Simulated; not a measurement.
# Si2Te4, PBE: a self-consistent calculation at fixed positions

Program: an electronic-structure code (development build), plane waves with its own PAW datasets. The cell is disordered. It was generated, and needn't be a real material.

## Input

Lengths are in Å, energies in eV and positions fractional. Keys for the starting density, mixing and convergence are left out.

```yaml
crystal:
  lattice:
    - [6.493338, -0.115476, -0.593461]
    - [0.677749, 6.728842, -0.121776]
    - [0.207501, -0.060088, 5.132627]
  atoms:
    - { symbol: Si, position: [0.662023, 0.481276, 0.65446] }
    - { symbol: Si, position: [0.382436, 0.150992, 0.469644] }
    - { symbol: Te, position: [0.96558, 0.811857, 0.480003] }
    - { symbol: Te, position: [0.616767, 0.940866, 0.967815] }
    - { symbol: Te, position: [0.070019, 0.162429, 0.955517] }
    - { symbol: Te, position: [0.346491, 0.557448, 0.133367] }
kpoints:
  mp_grid: { grid: [3, 3, 4], shift: [0.0, 0.0, 0.0] }
magnetization:
  spin_polarized: false
scf:
  occupations: { method: tetrahedron }
  lower_state_search: "off"
hamiltonian:
  pseudopotentials: { kind: paw }
  xc: pbe
basis:
  ecutwfc: 420
```

## Result

- Free energy: -29186.8690 eV per cell, -4864.4782 eV per atom (its zero depends on the PAW datasets)
- Valence electrons: 72
- k-points at the start of the run: 19
- Spin: not polarised

Electrons near each atom are the smooth valence density's integral over a sphere (radii in Å: Si 1.40, Te 1.40). The spheres may overlap, only waves up to 11 Å⁻¹ are summed, and the values aren't ionic charges.

| Atom | Electrons |
|---|---|
| Si 1 | 2.54 |
| Si 2 | 2.60 |
| Te 3 | 13.84 |
| Te 4 | 13.84 |
| Te 5 | 13.85 |
| Te 6 | 13.85 |

Long-wave Fourier components of the smooth valence density, as its integral over the cell times exp(-iG·r), in electrons:

| h k l | d, Å | Re | Im |
|---|---|---|---|
| 0 1 0 | 6.739 | 11.4 | 8.33 |
| 1 0 0 | 6.491 | 4.25 | -4.58 |
| 0 0 1 | 5.129 | 17.1 | -3.50 |
| 1 1 0 | 4.881 | 1.30 | 10.3 |
| 1 -1 0 | 4.493 | 15.8 | 15.4 |
| 0 1 -1 | 4.124 | -1.43 | -21.5 |
| 1 0 -1 | 4.123 | -3.68 | -9.86 |
| 0 1 1 | 4.040 | 10.9 | -2.09 |
| 1 0 1 | 3.933 | -20.2 | -1.47 |
| 1 1 -1 | 3.631 | -12.8 | -5.18 |
| 1 1 1 | 3.447 | 5.07 | -19.6 |
| 1 -1 -1 | 3.413 | -4.58 | 32.3 |
| 0 2 0 | 3.369 | 4.09 | -2.72 |
| 1 -1 1 | 3.348 | 2.80 | 30.2 |

This state isn't known to be the ground state.
